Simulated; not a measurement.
# RbScS2, r2SCAN: a self-consistent calculation at fixed positions

Program: an electronic-structure code (development build), plane waves with its own PAW datasets. The cell is a slab in vacuum. It was generated, and needn't be a real material.

## Input

Lengths are in Å, energies in eV and positions fractional. Keys for the starting density, mixing and convergence are left out.

```yaml
crystal:
  lattice:
    - [9.165121, 0.0, 0.0]
    - [-0.25733, -3.749787, 0.0]
    - [0.0, 0.0, 17.30341797]
  atoms:
    - { symbol: Rb, position: [0.117199, 0.741254, 0.50774979] }
    - { symbol: Sc, position: [0.610308, 0.771629, 0.49928749] }
    - { symbol: S, position: [0.37686, 0.275807, 0.49123243] }
    - { symbol: S, position: [0.819203, 0.339133, 0.50876757] }
kpoints:
  mp_grid: { grid: [2, 5, 1], shift: [0.5, 0.5, 0.0] }
magnetization:
  spin_polarized: false
scf:
  occupations: { method: fermi_dirac }
  lower_state_search: "off"
hamiltonian:
  pseudopotentials: { kind: paw }
  xc: r2scan
efield:
  axis: 3
  dipole_correction: true
basis:
  ecutwfc: 500
```

## Result

- Free energy: -7234.9526 eV per cell, -1808.7382 eV per atom (its zero depends on the PAW datasets)
- Energy extrapolated to zero smearing: -7234.9525 eV per cell
- Valence electrons: 32
- k-points at the start of the run: 5
- Spin: not polarised

Electrons near each atom are the smooth valence density's integral over a sphere (radii in Å: Rb 1.40, Sc 1.40, S 1.32). The spheres may overlap, only waves up to 11 Å⁻¹ are summed, and the values aren't ionic charges.

| Atom | Electrons |
|---|---|
| Rb 1 | 7.50 |
| Sc 2 | 9.15 |
| S 3 | 5.23 |
| S 4 | 5.26 |

Long-wave Fourier components of the smooth valence density, as its integral over the cell times exp(-iG·r), in electrons:

| h k l | d, Å | Re | Im |
|---|---|---|---|
| 0 0 1 | 17.303 | -31.2 | 0.36 |
| 1 0 0 | 9.144 | -3.46 | 2.15 |
| 0 0 2 | 8.652 | 29.0 | -0.68 |
| 1 0 1 | 8.084 | 3.15 | -1.47 |
| 1 0 -1 | 8.084 | 3.66 | -2.80 |
| 1 0 2 | 6.284 | -2.84 | 0.86 |
| 1 0 -2 | 6.284 | -3.72 | 3.33 |
| 0 0 3 | 5.768 | -25.9 | 0.91 |
| 1 0 3 | 4.878 | 2.58 | -0.41 |
| 1 0 -3 | 4.878 | 3.64 | -3.69 |
| 2 0 0 | 4.572 | -0.77 | -5.82 |
| 2 0 1 | 4.420 | 1.02 | 5.70 |
| 2 0 -1 | 4.420 | 0.39 | 6.02 |
| 0 0 4 | 4.326 | 22.1 | -1.04 |

This state isn't known to be the ground state.
